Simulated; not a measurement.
# BaSnHGa, a composed functional: a self-consistent calculation at fixed positions

Program: an electronic-structure code (development build), plane waves with its own PAW datasets. The cell is a crystal's, with a point defect. It was generated, and needn't be a real material.

## Input

Lengths are in Å, energies in eV and positions fractional. Keys for the starting density, mixing and convergence are left out.

```yaml
crystal:
  lattice:
    - [4.855008, 0.129699, 0.019305]
    - [-2.315181, 3.843547, -0.009858]
    - [0.022434, -0.000275, 5.475978]
  atoms:
    - { symbol: Ba, position: [0.004769, 0.995388, 0.993804] }
    - { symbol: Sn, position: [0.659186, 0.341756, 0.559364] }
    - { symbol: H, position: [0.658001, 0.314151, 0.872847] }
    - { symbol: Ga, position: [0.336831, 0.660878, 0.437938] }
kpoints:
  mp_grid: { grid: [4, 5, 4], shift: [0.5, 0.0, 0.0] }
magnetization:
  spin_polarized: false
scf:
  occupations: { method: fermi_dirac }
  lower_state_search: "off"
hamiltonian:
  pseudopotentials: { kind: paw }
  xc: { exchange: r2scan, correlation: pbesol }
basis:
  ecutwfc: 500
```

## Result

- Free energy: -15835.5948 eV per cell, -3958.8987 eV per atom (its zero depends on the PAW datasets)
- Energy extrapolated to zero smearing: -15835.5936 eV per cell
- Valence electrons: 38
- k-points at the start of the run: 40
- Spin: not polarised

Electrons near each atom are the smooth valence density's integral over a sphere (radii in Å: Ba 1.40, Sn 1.40, H 0.66, Ga 1.40). The spheres may overlap, only waves up to 11 Å⁻¹ are summed, and the values aren't ionic charges.

| Atom | Electrons |
|---|---|
| Ba 1 | 7.34 |
| Sn 2 | 12.38 |
| H 3 | 0.71 |
| Ga 4 | 11.97 |

Long-wave Fourier components of the smooth valence density, as the integral over the cell of the density times exp(-iG·r), in electrons:

| h k l | d, Å | Re | Im |
|---|---|---|---|
| 0 0 1 | 5.476 | -14.0 | 0.73 |
| 1 0 0 | 4.226 | -6.21 | 0.08 |
| 1 -1 0 | 4.021 | -4.21 | -0.75 |
| 0 1 0 | 3.904 | -6.29 | -0.07 |
| 1 0 1 | 3.356 | 6.46 | 0.96 |
| 1 0 -1 | 3.334 | 19.2 | 0.89 |
| 1 -1 1 | 3.252 | 17.5 | -0.87 |
| 1 -1 -1 | 3.230 | 4.15 | -1.30 |
| 0 1 -1 | 3.179 | 6.31 | -1.20 |
| 0 1 1 | 3.178 | 18.6 | -0.84 |
| 0 0 2 | 2.738 | 14.4 | 1.78 |
| 2 -1 0 | 2.425 | 17.1 | 0.11 |
| 1 1 0 | 2.348 | 16.6 | 0.16 |
| 1 0 2 | 2.305 | 4.15 | -1.43 |

This state isn't known to be the ground state.
